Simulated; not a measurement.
# SbKCl6, BLYP: a self-consistent calculation at fixed positions

Program: an electronic-structure code (development build), plane waves with its own PAW datasets. The cell is a crystal's, with a point defect. It was generated, and needn't be a real material.

## Input

Lengths are in Å, energies in eV and positions fractional. Keys for the starting density, mixing and convergence are left out.

```yaml
crystal:
  lattice:
    - [-0.129631, 6.9605, -0.004241]
    - [7.09529, -0.129631, 0.069057]
    - [3.433999, 3.418433, -5.192726]
  atoms:
    - { symbol: Sb, position: [0.001573, 0.007184, 0.994498] }
    - { symbol: K, position: [0.747899, 0.247912, 0.506697] }
    - { symbol: Cl, position: [0.250559, 0.248287, 0.501178] }
    - { symbol: Cl, position: [0.751827, 0.745038, 0.50332] }
    - { symbol: Cl, position: [0.249363, 0.24996, 0.001237] }
    - { symbol: Cl, position: [0.255806, 0.744297, 0.999675] }
    - { symbol: Cl, position: [0.756562, 0.745149, 0.00346] }
    - { symbol: Cl, position: [0.749333, 0.254776, 0.997344] }
kpoints:
  mp_grid: { grid: [3, 3, 4], shift: [0.5, 0.0, 0.0] }
magnetization:
  spin_polarized: false
scf:
  occupations: { method: fermi_dirac }
  lower_state_search: "off"
hamiltonian:
  pseudopotentials: { kind: paw }
  xc: blyp
basis:
  ecutwfc: 420
```

## Result

- Free energy: -14559.9655 eV per cell, -1819.9957 eV per atom (its zero depends on the PAW datasets)
- Energy extrapolated to zero smearing: -14559.9514 eV per cell
- Valence electrons: 66
- k-points at the start of the run: 19
- Spin: not polarised

Electrons near each atom are the smooth valence density's integral over a sphere (radii in Å: Sb 1.40, K 1.40, Cl 1.28). The spheres may overlap, only waves up to 11 Å⁻¹ are summed, and the values aren't ionic charges.

| Atom | Electrons |
|---|---|
| Sb 1 | 12.87 |
| K 2 | 7.77 |
| Cl 3 | 6.12 |
| Cl 4 | 6.10 |
| Cl 5 | 6.16 |
| Cl 6 | 6.11 |
| Cl 7 | 6.15 |
| Cl 8 | 6.13 |

Long-wave Fourier components of the smooth valence density, as its integral over the cell times exp(-iG·r), in electrons:

| h k l | d, Å | Re | Im |
|---|---|---|---|
| 0 1 0 | 5.920 | 11.9 | -7.74 |
| 0 1 1 | 5.816 | 12.3 | 7.07 |
| 1 0 1 | 5.793 | 12.1 | -6.93 |
| 1 0 0 | 5.789 | 12.4 | 7.05 |
| 0 0 1 | 5.224 | 15.8 | 0.81 |
| 1 -1 0 | 5.060 | 15.6 | -0.05 |
| 1 1 1 | 4.877 | 15.4 | 0.02 |
| 1 -1 1 | 3.660 | 6.78 | 0.50 |
| 1 -1 -1 | 3.609 | 6.82 | 0.47 |
| 1 1 0 | 3.588 | 6.82 | -0.60 |
| 0 2 1 | 3.545 | 6.81 | -0.68 |
| 1 1 2 | 3.543 | 6.84 | 0.26 |
| 2 0 1 | 3.478 | 6.86 | 0.45 |
| 0 1 -1 | 3.150 | 8.42 | 4.54 |

This state isn't known to be the ground state.
